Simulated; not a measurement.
# Bi2Sb2P8, PBEsol with spin-orbit coupling: a self-consistent calculation at fixed positions

Program: an electronic-structure code (development build), plane waves with its own PAW datasets. The cell is a known structure type with other elements put in, at an estimated volume. It was generated, and needn't be a real material.

## Input

Lengths are in Å, energies in eV and positions fractional. Keys for the starting density, mixing and convergence are left out.

```yaml
crystal:
  lattice:
    - [0.0, 5.426544, 0.0]
    - [6.064372, 0.0, 0.0]
    - [-1.764873, 2.713272, -6.453576]
  atoms:
    - { symbol: Bi, position: [0.7625, 0.75, 0.5] }
    - { symbol: Bi, position: [0.2375, 0.25, 0.5] }
    - { symbol: Sb, position: [0.0, 0.0, 0.0] }
    - { symbol: Sb, position: [0.5, 0.5, 0.0] }
    - { symbol: P, position: [0.996, 0.966, 0.69] }
    - { symbol: P, position: [0.186, 0.534, 0.31] }
    - { symbol: P, position: [0.004, 0.034, 0.31] }
    - { symbol: P, position: [0.814, 0.466, 0.69] }
    - { symbol: P, position: [0.354, 0.178, 0.876] }
    - { symbol: P, position: [0.73, 0.322, 0.124] }
    - { symbol: P, position: [0.646, 0.822, 0.124] }
    - { symbol: P, position: [0.27, 0.678, 0.876] }
kpoints:
  mp_grid: { grid: [4, 3, 3], shift: [0.0, 0.5, 0.5] }
magnetization:
  noncollinear: true
  spin_orbit: true
scf:
  occupations: { method: fermi_dirac }
hamiltonian:
  pseudopotentials: { kind: paw_fr }
  xc: pbesol
basis:
  ecutwfc: 420
```

## Result

- Free energy: -43282.8309 eV per cell, -3606.9026 eV per atom (its zero depends on the PAW datasets)
- Energy extrapolated to zero smearing: -43282.7068 eV per cell
- Valence electrons: 100
- k-points at the start of the run: 19
- Spin: spinor wavefunctions, with every site's spin moment under 0.01 μB

Electrons near each atom are the smooth valence density's integral over a sphere (radii in Å: Bi 1.40, Sb 1.40, P 1.39). The spheres may overlap, only waves up to 11 Å⁻¹ are summed, and the values aren't ionic charges.

| Atom | Electrons |
|---|---|
| Bi 1 | 13.23 |
| Bi 2 | 13.23 |
| Sb 3 | 14.55 |
| Sb 4 | 14.56 |
| P 5 | 4.99 |
| P 6 | 4.99 |
| P 7 | 4.99 |
| P 8 | 4.99 |
| P 9 | 4.94 |
| P 10 | 4.95 |
| P 11 | 4.94 |
| P 12 | 4.95 |

Long-wave Fourier components of the smooth valence density, as its integral over the cell times exp(-iG·r), in electrons:

| h k l | d, Å | Re | Im |
|---|---|---|---|
| 0 0 1 | 6.454 | 6.09 | 0.00 |
| 1 0 0 | 5.002 | 6.31 | 0.00 |
| 1 0 1 | 5.002 | -6.31 | 0.00 |
| 1 1 0 | 4.010 | 5.59 | 0.00 |
| 1 -1 1 | 4.010 | 5.58 | 0.00 |
| 1 1 1 | 3.623 | 39.0 | 0.00 |
| 1 -1 0 | 3.623 | 39.0 | 0.00 |
| 1 0 2 | 3.371 | 7.53 | 0.00 |
| 1 0 -1 | 3.371 | -7.54 | 0.00 |
| 0 0 2 | 3.227 | 29.8 | 0.00 |
| 1 1 -1 | 3.223 | 32.9 | 0.00 |
| 1 -1 2 | 3.223 | 32.9 | 0.00 |
| 0 2 -1 | 2.975 | 26.7 | 0.00 |
| 0 2 0 | 2.925 | 3.91 | 0.00 |

This state isn't known to be the ground state.
